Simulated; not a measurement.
# TiIr, PBE: a self-consistent calculation at fixed positions

Program: an electronic-structure code (development build), plane waves with its own PAW datasets. The cell is a known structure type with other elements put in, at an estimated volume. It was generated, and needn't be a real material.

## Input

Lengths are in Å, energies in eV and positions fractional. Keys for the starting density, mixing and convergence are left out.

```yaml
crystal:
  lattice:
    - [3.086769, 0.0, 0.0]
    - [0.0, 3.086769, 0.0]
    - [0.0, 0.0, 3.086769]
  atoms:
    - { symbol: Ti, position: [0.5, 0.5, 0.5] }
    - { symbol: Ir, position: [0.0, 0.0, 0.0] }
kpoints:
  mp_grid: { grid: [6, 6, 6], shift: [0.5, 0.5, 0.5] }
magnetization:
  spin_polarized: false
scf:
  occupations: { method: fermi_dirac }
  lower_state_search: "off"
hamiltonian:
  pseudopotentials: { kind: paw }
  xc: pbe
basis:
  ecutwfc: 420
```

## Result

- Free energy: -14436.5333 eV per cell, -7218.2666 eV per atom (its zero depends on the PAW datasets)
- Energy extrapolated to zero smearing: -14436.4756 eV per cell
- Valence electrons: 29
- k-points at the start of the run: 10
- Spin: not polarised

Electrons near each atom are the smooth valence density's integral over a sphere (radii in Å: Ti 1.40, Ir 1.40). The spheres may overlap, only waves up to 11 Å⁻¹ are summed, and the values aren't ionic charges.

| Atom | Electrons |
|---|---|
| Ti 1 | 11.26 |
| Ir 2 | 16.14 |

Long-wave Fourier components of the smooth valence density, as its integral over the cell times exp(-iG·r), in electrons:

| h k l | d, Å | Re | Im |
|---|---|---|---|
| 0 0 1 | 3.087 | 2.77 | 0.00 |
| 0 1 0 | 3.087 | 2.77 | 0.00 |
| 1 0 0 | 3.087 | 2.77 | 0.00 |
| 0 1 1 | 2.183 | 11.9 | 0.00 |
| 0 1 -1 | 2.183 | 11.9 | 0.00 |
| 1 0 1 | 2.183 | 11.9 | 0.00 |
| 1 0 -1 | 2.183 | 11.9 | 0.00 |
| 1 1 0 | 2.183 | 11.9 | 0.00 |
| 1 -1 0 | 2.183 | 11.9 | 0.00 |
| 1 1 1 | 1.782 | 0.37 | 0.00 |
| 1 1 -1 | 1.782 | 0.37 | 0.00 |
| 1 -1 1 | 1.782 | 0.37 | 0.00 |
| 1 -1 -1 | 1.782 | 0.37 | 0.00 |
| 0 0 2 | 1.543 | 6.27 | 0.00 |

This state isn't known to be the ground state.
